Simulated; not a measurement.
# Si4Er4Ir4, PBE: a self-consistent calculation at fixed positions

Program: an electronic-structure code (development build), plane waves with its own PAW datasets. The cell is a known structure type with other elements put in, at an estimated volume. It was generated, and needn't be a real material.

## Input

Lengths are in Å, energies in eV and positions fractional. Keys for the starting density, mixing and convergence are left out.

```yaml
crystal:
  lattice:
    - [6.701497, 0.0, 0.0]
    - [0.0, 4.15991, 0.0]
    - [0.0, 0.0, 7.460839]
  atoms:
    - { symbol: Si, position: [0.2055, 0.25, 0.1152] }
    - { symbol: Si, position: [0.2945, 0.75, 0.6152] }
    - { symbol: Si, position: [0.7055, 0.25, 0.3848] }
    - { symbol: Si, position: [0.7945, 0.75, 0.8848] }
    - { symbol: Er, position: [0.99205, 0.25, 0.68639] }
    - { symbol: Er, position: [0.50795, 0.75, 0.18639] }
    - { symbol: Er, position: [0.49205, 0.25, 0.81361] }
    - { symbol: Er, position: [0.00795, 0.75, 0.31361] }
    - { symbol: Ir, position: [0.34184, 0.25, 0.43741] }
    - { symbol: Ir, position: [0.15816, 0.75, 0.93741] }
    - { symbol: Ir, position: [0.84184, 0.25, 0.06259] }
    - { symbol: Ir, position: [0.65816, 0.75, 0.56259] }
kpoints:
  mp_grid: { grid: [3, 4, 3], shift: [0.5, 0.5, 0.0] }
magnetization:
  spin_polarized: false
scf:
  occupations: { method: fermi_dirac }
  lower_state_search: "off"
hamiltonian:
  pseudopotentials: { kind: paw }
  xc: pbe
basis:
  ecutwfc: 420
```

## Result

- Free energy: -98639.8469 eV per cell, -8219.9872 eV per atom (its zero depends on the PAW datasets)
- Energy extrapolated to zero smearing: -98638.7402 eV per cell
- Valence electrons: 172
- k-points at the start of the run: 8
- Spin: not polarised

Electrons near each atom are the smooth valence density's integral over a sphere (radii in Å: Si 1.40, Er 1.40, Ir 1.40). The spheres may overlap, only waves up to 11 Å⁻¹ are summed, and the values aren't ionic charges.

| Atom | Electrons |
|---|---|
| Si 1 | 3.75 |
| Si 2 | 3.75 |
| Si 3 | 3.75 |
| Si 4 | 3.75 |
| Er 5 | 20.16 |
| Er 6 | 20.16 |
| Er 7 | 20.16 |
| Er 8 | 20.16 |
| Ir 9 | 16.14 |
| Ir 10 | 16.14 |
| Ir 11 | 16.14 |
| Ir 12 | 16.14 |

Long-wave Fourier components of the smooth valence density, as its integral over the cell times exp(-iG·r), in electrons:

| h k l | d, Å | Re | Im |
|---|---|---|---|
| 1 0 1 | 4.986 | 1.35 | 0.00 |
| 1 0 -1 | 4.986 | 1.35 | 0.00 |
| 0 0 2 | 3.730 | -11.4 | 0.00 |
| 0 1 1 | 3.633 | 37.4 | 0.00 |
| 0 1 -1 | 3.633 | -37.4 | 0.00 |
| 2 0 0 | 3.351 | 39.1 | 0.00 |
| 1 0 2 | 3.260 | 22.6 | 0.00 |
| 1 0 -2 | 3.260 | -22.6 | 0.00 |
| 1 1 1 | 3.194 | 27.9 | 0.00 |
| 1 1 -1 | 3.194 | 27.9 | 0.00 |
| 1 -1 1 | 3.194 | -27.9 | 0.00 |
| 1 -1 -1 | 3.194 | -27.9 | 0.00 |
| 2 0 1 | 3.057 | 7.15 | 0.00 |
| 2 0 -1 | 3.057 | -7.15 | 0.00 |

This state isn't known to be the ground state.
